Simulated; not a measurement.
# YOs2Si2, a composed functional: a self-consistent calculation at fixed positions

Program: an electronic-structure code (development build), plane waves with its own PAW datasets. The cell is strained, with displaced atoms. It was generated, and needn't be a real material.

## Input

Lengths are in Å, energies in eV and positions fractional. Keys for the starting density, mixing and convergence are left out.

```yaml
crystal:
  lattice:
    - [-0.017075, 3.927988, 0.086686]
    - [4.078365, -0.017075, 0.038742]
    - [1.985252, 1.853887, -4.772841]
  atoms:
    - { symbol: "Y", position: [0.004179, 0.974794, 0.992454] }
    - { symbol: Os, position: [0.766713, 0.260067, 0.498491] }
    - { symbol: Os, position: [0.280989, 0.711627, 0.476697] }
    - { symbol: Si, position: [0.391715, 0.371249, 0.227521] }
    - { symbol: Si, position: [0.613777, 0.617822, 0.745192] }
kpoints:
  mp_grid: { grid: [3, 3, 3], shift: [0, 0, 0] }
magnetization:
  spin_polarized: false
scf:
  occupations: { method: fermi_dirac }
hamiltonian:
  pseudopotentials: { kind: paw }
  xc:
    exchange: pbe
    correlation: pbe
    exx: { coeff: 0.139, omega: 0.126 }
basis:
  ecutwfc: 420
```

## Result

The hybrid ran on the mesh above. Its free energy and density were then corrected to a 5×5×4 mesh, by adding the change that a PBE run showed between the two meshes.

- Free energy: -27895.4843 eV per cell, -5579.0969 eV per atom (its zero depends on the PAW datasets)
- Valence electrons: 51
- k-points at the start of the run: 14
- Spin: not polarised

Electrons near each atom are the smooth valence density's integral over a sphere (radii in Å: Y 1.40, Os 1.40, Si 1.40). The spheres may overlap, only waves up to 11 Å⁻¹ are summed, and the values aren't ionic charges.

| Atom | Electrons |
|---|---|
| Y 1 | 8.97 |
| Os 2 | 15.36 |
| Os 3 | 15.42 |
| Si 4 | 4.43 |
| Si 5 | 4.47 |

Long-wave Fourier components of the smooth valence density, as its integral over the cell times exp(-iG·r), in electrons:

| h k l | d, Å | Re | Im |
|---|---|---|---|
| 0 0 1 | 4.832 | -17.2 | -1.59 |
| 0 1 0 | 3.783 | 0.57 | 0.67 |
| 0 1 1 | 3.731 | 8.60 | 1.84 |
| 1 0 0 | 3.693 | 2.80 | 0.03 |
| 1 0 1 | 3.583 | 3.56 | 0.02 |
| 1 -1 0 | 2.841 | -9.70 | 3.05 |
| 1 1 1 | 2.815 | -10.2 | 0.80 |
| 0 1 -1 | 2.551 | 6.36 | 0.43 |
| 1 0 -1 | 2.544 | 6.64 | -0.77 |
| 0 1 2 | 2.504 | 0.66 | 0.17 |
| 1 1 0 | 2.481 | 18.6 | -0.36 |
| 1 -1 -1 | 2.468 | 17.2 | -5.27 |
| 1 0 2 | 2.439 | 5.93 | 0.39 |
| 1 -1 1 | 2.430 | 17.6 | -2.79 |

This state isn't known to be the ground state.
